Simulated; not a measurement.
# Fe2O2Cl2, r2SCAN +U: a self-consistent calculation at fixed positions

Program: an electronic-structure code (development build), plane waves with its own PAW datasets. The cell is strained, with displaced atoms. It was generated, and needn't be a real material.

## Input

Lengths are in Å, energies in eV and positions fractional. Keys for the starting density, mixing and convergence are left out.

```yaml
crystal:
  lattice:
    - [3.964449, -0.052001, -0.045448]
    - [-0.045761, 3.424061, -0.059519]
    - [-0.092714, -0.137977, 7.64667]
  atoms:
    - { symbol: Fe, position: [0.996117, 0.512489, 0.091927] }
    - { symbol: Fe, position: [0.497429, 0.000101, 0.902038] }
    - { symbol: O, position: [0.986298, 0.995618, 0.91953] }
    - { symbol: O, position: [0.504855, 0.492329, 0.083131] }
    - { symbol: Cl, position: [0.005264, 0.012098, 0.307216] }
    - { symbol: Cl, position: [0.496739, 0.508753, 0.697242] }
kpoints:
  mp_grid: { grid: [5, 5, 3], shift: [0.5, 0.5, 0.5] }
magnetization:
  spin_polarized: true
scf:
  occupations: { method: fermi_dirac }
hamiltonian:
  pseudopotentials: { kind: paw }
  xc: r2scan
  hubbard:
    projectors: atomic
    sites: [{ species: Fe, l: d, u: 6.01, j: 0.95 }]
basis:
  ecutwfc: 500
```

## Result

- Free energy: -12274.2220 eV per cell, -2045.7037 eV per atom (its zero depends on the PAW datasets)
- Energy extrapolated to zero smearing: -12274.2220 eV per cell
- Valence electrons: 58
- k-points at the start of the run: 38
- Spin: collinear
- Total spin moment of the cell: about 10.0 μB

Electrons near each atom are the smooth valence density's integral over a sphere (radii in Å: Fe 1.40, O 0.95, Cl 1.28). The spheres may overlap, only waves up to 11 Å⁻¹ are summed, and the values aren't ionic charges. The spin moments are the program's own, from other spheres that don't overlap.

| Atom | Electrons | Spin moment, μB |
|---|---|---|
| Fe 1 | 15.43 | 3.91 |
| Fe 2 | 15.47 | 3.89 |
| O 3 | 5.74 | 0.39 |
| O 4 | 5.72 | 0.41 |
| Cl 5 | 6.26 | 0.21 |
| Cl 6 | 6.30 | 0.20 |

Long-wave Fourier components of the smooth valence density, as its integral over the cell times exp(-iG·r), in electrons:

| h k l | d, Å | Re | Im |
|---|---|---|---|
| 0 0 1 | 7.641 | 30.2 | 0.42 |
| 1 0 0 | 3.962 | -0.02 | 0.47 |
| 0 0 2 | 3.821 | 7.23 | 0.48 |
| 1 0 -1 | 3.553 | 0.07 | 17.4 |
| 1 0 1 | 3.483 | 0.26 | -15.8 |
| 0 1 0 | 3.421 | 0.04 | 0.75 |
| 0 1 -1 | 3.165 | -0.11 | -9.54 |
| 0 1 1 | 3.082 | -0.40 | 10.9 |
| 1 0 -2 | 2.784 | 0.76 | 9.14 |
| 1 0 2 | 2.718 | 1.19 | -8.27 |
| 1 -1 0 | 2.625 | -6.63 | -0.97 |
| 0 1 -2 | 2.596 | -1.18 | -29.0 |
| 1 1 0 | 2.556 | -6.83 | 0.54 |
| 0 0 3 | 2.547 | 0.36 | -0.45 |

This state isn't known to be the ground state.
